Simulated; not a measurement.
# La2Pd2AlP, a composed functional: a self-consistent calculation at fixed positions

Program: an electronic-structure code (development build), plane waves with its own PAW datasets. The cell is a known structure type with other elements put in, at an estimated volume. It was generated, and needn't be a real material.

## Input

Lengths are in Å, energies in eV and positions fractional. Keys for the starting density, mixing and convergence are left out.

```yaml
crystal:
  lattice:
    - [-2.21149869, 3.23265304, 4.80503084]
    - [4.42299637, 0.0, 0.0]
    - [2.21149869, 3.23265304, -4.80503084]
  atoms:
    - { symbol: La, position: [0.18923, 0.68923, 0.81077], spin: 0.0 }
    - { symbol: La, position: [0.81077, 0.31077, 0.18923], spin: 0.0 }
    - { symbol: Pd, position: [0.29332, 0.0, 0.29332], spin: 1.0 }
    - { symbol: Pd, position: [0.70668, 0.0, 0.70668], spin: -1.0 }
    - { symbol: Al, position: [0.5, 0.5, 0.5], spin: 0.0 }
    - { symbol: P, position: [0.0, 0.0, 0.0], spin: 0.0 }
kpoints:
  mp_grid: { grid: [2, 3, 2], shift: [0, 0, 0] }
magnetization:
  spin_polarized: true
scf:
  occupations: { method: fermi_dirac }
hamiltonian:
  pseudopotentials: { kind: paw }
  xc:
    exchange: hjs_pbesol
    correlation: pbesol
    exx: { coeff: 0.327, omega: 0.163 }
basis:
  ecutwfc: 420
```

## Result

The hybrid ran on the mesh above. Its free energy and density were then corrected to a 4×5×4 mesh, by adding the change that a PBEsol run showed between the two meshes.

- Free energy: -27543.6356 eV per cell, -4590.6059 eV per atom (its zero depends on the PAW datasets)
- Valence electrons: 66
- k-points at the start of the run: 6
- Spin: collinear
- Total spin moment of the cell: about -0.3 μB

Electrons near each atom are the smooth valence density's integral over a sphere (radii in Å: La 1.40, Pd 1.40, Al 1.40, P 1.39). The spheres may overlap, only waves up to 11 Å⁻¹ are summed, and the values aren't ionic charges. The spin moments are the program's own, from other spheres that don't overlap.

| Atom | Electrons | Spin moment, μB |
|---|---|---|
| La 1 | 8.15 | -0.03 |
| La 2 | 8.15 | -0.03 |
| Pd 3 | 17.97 | -0.02 |
| Pd 4 | 17.97 | -0.02 |
| Al 5 | 2.08 | -0.01 |
| P 6 | 7.00 | -0.01 |

Long-wave Fourier components of the smooth valence density, as its integral over the cell times exp(-iG·r), in electrons:

| h k l | d, Å | Re | Im |
|---|---|---|---|
| 0 0 1 | 5.364 | -0.84 | 0.00 |
| 1 0 0 | 5.364 | -0.84 | 0.00 |
| 1 0 -1 | 4.805 | 25.2 | 0.00 |
| 0 1 0 | 4.018 | 25.3 | 0.00 |
| 1 -1 -1 | 4.018 | 25.3 | 0.00 |
| 0 1 1 | 3.651 | -14.2 | 0.00 |
| 1 -1 0 | 3.651 | -14.2 | 0.00 |
| 1 0 1 | 3.233 | -9.33 | 0.00 |
| 0 1 -1 | 2.907 | 1.38 | 0.00 |
| 1 1 0 | 2.907 | 1.38 | 0.00 |
| 1 -1 -2 | 2.907 | 1.39 | 0.00 |
| 2 -1 -1 | 2.907 | 1.39 | 0.00 |
| 1 0 -2 | 2.870 | -11.3 | 0.00 |
| 2 0 -1 | 2.870 | -11.3 | 0.00 |

This state isn't known to be the ground state.
